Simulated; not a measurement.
# Bi4Fe4O12, PBE +U: a self-consistent calculation at fixed positions

Program: an electronic-structure code (development build), plane waves with its own PAW datasets. The cell matches entry 1001090 of the Crystallography Open Database, at 0.993 times its volume per atom.

## Input

Lengths are in Å, energies in eV and positions fractional. Keys for the starting density, mixing and convergence are left out.

```yaml
crystal:
  lattice:
    - [0.0, 3.21818489, 9.22226445]
    - [-2.78703191, -1.60909244, 9.22226445]
    - [2.78703191, -1.60909244, 9.22226445]
  atoms:
    - { symbol: Bi, position: [0.0, 0.0, 0.0] }
    - { symbol: Bi, position: [0.5, 0.5, 0.5] }
    - { symbol: Bi, position: [0.25, 0.25, 0.25] }
    - { symbol: Bi, position: [0.75, 0.75, 0.75] }
    - { symbol: Fe, position: [0.1106, 0.1106, 0.1106] }
    - { symbol: Fe, position: [0.6106, 0.6106, 0.6106] }
    - { symbol: Fe, position: [0.3606, 0.3606, 0.3606] }
    - { symbol: Fe, position: [0.8606, 0.8606, 0.8606] }
    - { symbol: O, position: [0.48915, 0.03415, 0.90815] }
    - { symbol: O, position: [0.98915, 0.53415, 0.40815] }
    - { symbol: O, position: [0.40815, 0.98915, 0.53415] }
    - { symbol: O, position: [0.90815, 0.48915, 0.03415] }
    - { symbol: O, position: [0.03415, 0.90815, 0.48915] }
    - { symbol: O, position: [0.53415, 0.40815, 0.98915] }
    - { symbol: O, position: [0.28415, 0.73915, 0.15815] }
    - { symbol: O, position: [0.78415, 0.23915, 0.65815] }
    - { symbol: O, position: [0.23915, 0.65815, 0.78415] }
    - { symbol: O, position: [0.73915, 0.15815, 0.28415] }
    - { symbol: O, position: [0.15815, 0.28415, 0.73915] }
    - { symbol: O, position: [0.65815, 0.78415, 0.23915] }
kpoints:
  mp_grid: { grid: [4, 4, 4], shift: [0.5, 0.5, 0.5] }
magnetization:
  spin_polarized: true
scf:
  occupations: { method: fermi_dirac }
hamiltonian:
  pseudopotentials: { kind: paw }
  xc: pbe
  hubbard:
    projectors: all-electron-ortho-atomic
    sites: [{ species: Fe, l: d, u_eff: 4.75 }]
basis:
  ecutwfc: 420
```

## Result

- Free energy: -74303.9869 eV per cell, -3715.1993 eV per atom (its zero depends on the PAW datasets)
- Energy extrapolated to zero smearing: -74303.9869 eV per cell
- Valence electrons: 196
- k-points at the start of the run: 32 (the crystal's symmetry wasn't imposed)
- Spin: collinear
- Total spin moment of the cell: about 0.0 μB

Electrons near each atom are the smooth valence density's integral over a sphere (radii in Å: Bi 1.40, Fe 1.40, O 0.95). The spheres may overlap, only waves up to 11 Å⁻¹ are summed, and the values aren't ionic charges. The spin moments are the program's own, from other spheres that don't overlap.

| Atom | Electrons | Spin moment, μB |
|---|---|---|
| Bi 1 | 12.63 | 0.00 |
| Bi 2 | 12.63 | 0.00 |
| Bi 3 | 12.63 | 0.00 |
| Bi 4 | 12.63 | 0.00 |
| Fe 5 | 15.89 | 3.80 |
| Fe 6 | 15.89 | 3.80 |
| Fe 7 | 15.89 | -3.80 |
| Fe 8 | 15.89 | -3.80 |
| O 9 | 5.69 | 0.05 |
| O 10 | 5.69 | 0.05 |
| O 11 | 5.69 | 0.05 |
| O 12 | 5.69 | 0.05 |
| O 13 | 5.69 | 0.05 |
| O 14 | 5.69 | 0.05 |
| O 15 | 5.69 | -0.05 |
| O 16 | 5.69 | -0.05 |
| O 17 | 5.69 | -0.05 |
| O 18 | 5.69 | -0.05 |
| O 19 | 5.69 | -0.05 |
| O 20 | 5.69 | -0.05 |

Long-wave Fourier components of the smooth valence density, as its integral over the cell times exp(-iG·r), in electrons:

| h k l | d, Å | Re | Im |
|---|---|---|---|
| 1 2 1 | 3.958 | -20.8 | -29.8 |
| 1 1 2 | 3.958 | -20.8 | -29.8 |
| 2 1 1 | 3.958 | -20.8 | -29.8 |
| 3 2 3 | 2.811 | 53.2 | 16.4 |
| 3 3 2 | 2.811 | 53.2 | 16.4 |
| 2 3 3 | 2.811 | 53.2 | 16.4 |
| 0 1 -1 | 2.787 | 52.3 | 0.00 |
| 1 -1 0 | 2.787 | 52.3 | 0.00 |
| 1 0 -1 | 2.787 | 52.3 | 0.00 |
| 2 3 1 | 2.385 | 16.9 | -14.4 |
| 2 1 3 | 2.385 | -16.9 | 14.4 |
| 3 1 2 | 2.385 | 16.9 | -14.4 |
| 3 2 1 | 2.385 | -16.9 | 14.4 |
| 1 3 2 | 2.385 | -16.9 | 14.4 |

This state isn't known to be the ground state.
